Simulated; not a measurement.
# Ag4Gd2In2, revPBE: a self-consistent calculation at fixed positions

Program: an electronic-structure code (development build), plane waves with its own PAW datasets. The cell is strained, with displaced atoms. It was generated, and needn't be a real material.

## Input

Lengths are in Å, energies in eV and positions fractional. Keys for the starting density, mixing and convergence are left out.

```yaml
crystal:
  lattice:
    - [-6.679804, 3.575469, 3.298701]
    - [3.432503, 0.043569, 3.440335]
    - [3.412542, 3.657218, 0.06353]
  atoms:
    - { symbol: Ag, position: [0.102054, 0.33432, 0.357296] }
    - { symbol: Ag, position: [0.635768, 0.850187, 0.899491] }
    - { symbol: Ag, position: [0.396304, 0.144084, 0.133548] }
    - { symbol: Ag, position: [0.866718, 0.607673, 0.622626] }
    - { symbol: Gd, position: [0.990051, 0.00768, 0.984702] }
    - { symbol: Gd, position: [0.48448, 0.435784, 0.553139] }
    - { symbol: In, position: [0.255314, 0.780896, 0.740115] }
    - { symbol: In, position: [0.740271, 0.216958, 0.282195] }
kpoints:
  mp_grid: { grid: [3, 4, 4], shift: [0.5, 0.0, 0.0] }
magnetization:
  spin_polarized: false
scf:
  occupations: { method: fermi_dirac, width: 0.013 }
  lower_state_search: "off"
hamiltonian:
  pseudopotentials: { kind: paw }
  xc: revpbe
basis:
  ecutwfc: 420
```

## Result

- Free energy: -60259.3577 eV per cell, -7532.4197 eV per atom (its zero depends on the PAW datasets)
- Energy extrapolated to zero smearing: -60259.3542 eV per cell
- Valence electrons: 138
- k-points at the start of the run: 26
- Spin: not polarised

Electrons near each atom are the smooth valence density's integral over a sphere (radii in Å: Ag 1.40, Gd 1.40, In 1.40). The spheres may overlap, only waves up to 11 Å⁻¹ are summed, and the values aren't ionic charges.

| Atom | Electrons |
|---|---|
| Ag 1 | 18.16 |
| Ag 2 | 18.17 |
| Ag 3 | 18.20 |
| Ag 4 | 18.14 |
| Gd 5 | 15.94 |
| Gd 6 | 15.97 |
| In 7 | 11.51 |
| In 8 | 11.55 |

Long-wave Fourier components of the smooth valence density, as its integral over the cell times exp(-iG·r), in electrons:

| h k l | d, Å | Re | Im |
|---|---|---|---|
| 1 0 0 | 7.877 | -0.76 | 4.61 |
| 0 0 1 | 4.315 | 0.17 | 2.25 |
| 1 -1 -1 | 4.158 | -0.59 | 2.85 |
| 0 1 0 | 4.130 | 3.66 | -9.06 |
| 0 1 1 | 4.070 | 1.04 | 2.08 |
| 1 -1 0 | 4.004 | 10.6 | -3.05 |
| 1 0 -1 | 3.967 | 3.82 | 3.41 |
| 2 0 0 | 3.938 | 11.4 | 3.72 |
| 1 0 1 | 3.625 | -14.5 | -0.68 |
| 1 1 0 | 3.388 | -15.1 | 0.78 |
| 2 -1 -1 | 3.380 | -14.9 | 8.37 |
| 1 1 1 | 3.242 | 0.36 | 7.52 |
| 2 -1 0 | 3.189 | -2.80 | 8.78 |
| 2 0 -1 | 3.077 | 6.28 | -0.90 |

This state isn't known to be the ground state.
